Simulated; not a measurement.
# Sn4Au4, PBE: a self-consistent calculation at fixed positions

Program: an electronic-structure code (development build), plane waves with its own PAW datasets. The cell is a known structure type with other elements put in, at an estimated volume. It was generated, and needn't be a real material.

## Input

Lengths are in Å, energies in eV and positions fractional. Keys for the starting density, mixing and convergence are left out.

```yaml
crystal:
  lattice:
    - [6.365978, 0.0, 0.0]
    - [0.0, 3.832578, 0.0]
    - [0.0, 0.0, 6.891154]
  atoms:
    - { symbol: Sn, position: [0.19, 0.25, 0.575] }
    - { symbol: Sn, position: [0.31, 0.75, 0.075] }
    - { symbol: Sn, position: [0.69, 0.25, 0.925] }
    - { symbol: Sn, position: [0.81, 0.75, 0.425] }
    - { symbol: Au, position: [0.005, 0.25, 0.188] }
    - { symbol: Au, position: [0.495, 0.75, 0.688] }
    - { symbol: Au, position: [0.505, 0.25, 0.312] }
    - { symbol: Au, position: [0.995, 0.75, 0.812] }
kpoints:
  mp_grid: { grid: [3, 5, 3], shift: [0.5, 0.5, 0.0] }
magnetization:
  spin_polarized: false
scf:
  occupations: { method: fermi_dirac, width: 0.0126 }
  lower_state_search: "off"
hamiltonian:
  pseudopotentials: { kind: paw }
  xc: pbe
basis:
  ecutwfc: 420
```

## Result

- Free energy: -76694.1075 eV per cell, -9586.7634 eV per atom (its zero depends on the PAW datasets)
- Energy extrapolated to zero smearing: -76694.1064 eV per cell
- Valence electrons: 132
- k-points at the start of the run: 12
- Spin: not polarised

Electrons near each atom are the smooth valence density's integral over a sphere (radii in Å: Sn 1.40, Au 1.40). The spheres may overlap, only waves up to 11 Å⁻¹ are summed, and the values aren't ionic charges.

| Atom | Electrons |
|---|---|
| Sn 1 | 12.30 |
| Sn 2 | 12.30 |
| Sn 3 | 12.30 |
| Sn 4 | 12.30 |
| Au 5 | 17.94 |
| Au 6 | 17.94 |
| Au 7 | 17.94 |
| Au 8 | 17.94 |

Long-wave Fourier components of the smooth valence density, as the integral over the cell of the density times exp(-iG·r), in electrons:

| h k l | d, Å | Re | Im |
|---|---|---|---|
| 1 0 1 | 4.676 | 9.17 | 0.00 |
| 1 0 -1 | 4.676 | 9.17 | 0.00 |
| 0 0 2 | 3.446 | -15.9 | 0.00 |
| 0 1 1 | 3.349 | -31.2 | 0.00 |
| 0 1 -1 | 3.349 | 31.2 | 0.00 |
| 2 0 0 | 3.183 | 24.3 | 0.00 |
| 1 0 2 | 3.030 | -25.7 | 0.00 |
| 1 0 -2 | 3.030 | 25.7 | 0.00 |
| 1 1 1 | 2.964 | 26.1 | 0.00 |
| 1 1 -1 | 2.964 | 26.1 | 0.00 |
| 1 -1 1 | 2.964 | -26.1 | 0.00 |
| 1 -1 -1 | 2.964 | -26.1 | 0.00 |
| 2 0 1 | 2.890 | 7.20 | 0.00 |
| 2 0 -1 | 2.890 | -7.20 | 0.00 |

This state isn't known to be the ground state.
